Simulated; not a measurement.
# Ge2P6, a composed functional: a self-consistent calculation at fixed positions

Program: an electronic-structure code (development build), plane waves with its own PAW datasets. The cell is a known structure type with other elements put in, then strained and with its atoms displaced. It was generated, and needn't be a real material.

## Input

Lengths are in Å, energies in eV and positions fractional. Keys for the starting density, mixing and convergence are left out.

```yaml
crystal:
  lattice:
    - [3.539328, 2.044969, 3.132115]
    - [-3.542049, 2.048892, 3.132631]
    - [0.002037, -4.090485, 3.130169]
  atoms:
    - { symbol: Ge, position: [0.276271, 0.26325, 0.267588] }
    - { symbol: Ge, position: [0.721244, 0.726028, 0.72795] }
    - { symbol: P, position: [0.808771, 0.245143, 0.789044] }
    - { symbol: P, position: [0.786719, 0.807355, 0.244975] }
    - { symbol: P, position: [0.241301, 0.793842, 0.793134] }
    - { symbol: P, position: [0.206344, 0.74621, 0.19805] }
    - { symbol: P, position: [0.772135, 0.208628, 0.206186] }
    - { symbol: P, position: [0.206969, 0.193169, 0.761768] }
kpoints:
  mp_grid: { grid: [4, 4, 4], shift: [0.5, 0.5, 0.5] }
magnetization:
  spin_polarized: false
scf:
  occupations: { method: fermi_dirac, width: 0.0394 }
  lower_state_search: "off"
hamiltonian:
  pseudopotentials: { kind: paw }
  xc: { exchange: r2scan, correlation: pbe }
basis:
  ecutwfc: 500
```

## Result

- Free energy: -13158.8761 eV per cell, -1644.8595 eV per atom (its zero depends on the PAW datasets)
- Energy extrapolated to zero smearing: -13158.8705 eV per cell
- Valence electrons: 58
- k-points at the start of the run: 32
- Spin: not polarised

Electrons near each atom are the smooth valence density's integral over a sphere (radii in Å: Ge 1.40, P 1.39). The spheres may overlap, only waves up to 11 Å⁻¹ are summed, and the values aren't ionic charges.

| Atom | Electrons |
|---|---|
| Ge 1 | 12.86 |
| Ge 2 | 12.88 |
| P 3 | 5.00 |
| P 4 | 4.96 |
| P 5 | 5.07 |
| P 6 | 4.94 |
| P 7 | 5.00 |
| P 8 | 5.12 |

Long-wave Fourier components of the smooth valence density, as its integral over the cell times exp(-iG·r), in electrons:

| h k l | d, Å | Re | Im |
|---|---|---|---|
| 0 1 0 | 5.139 | 1.55 | -0.11 |
| 0 0 1 | 5.136 | 1.25 | 0.04 |
| 1 0 0 | 5.135 | 0.49 | -0.14 |
| 1 1 0 | 3.732 | -14.9 | -1.27 |
| 1 0 1 | 3.729 | -14.7 | -0.60 |
| 0 1 1 | 3.728 | -15.4 | -0.74 |
| 0 1 -1 | 3.544 | 16.8 | 0.34 |
| 1 0 -1 | 3.541 | 16.7 | -0.56 |
| 1 -1 0 | 3.541 | 16.7 | 0.05 |
| 1 1 1 | 3.132 | 13.6 | 0.38 |
| 1 1 -1 | 2.918 | -4.93 | -0.18 |
| 1 -1 1 | 2.916 | -4.47 | 0.10 |
| 1 -1 -1 | 2.914 | -3.33 | 0.11 |
| 0 2 0 | 2.570 | -23.3 | -1.24 |

This state isn't known to be the ground state.
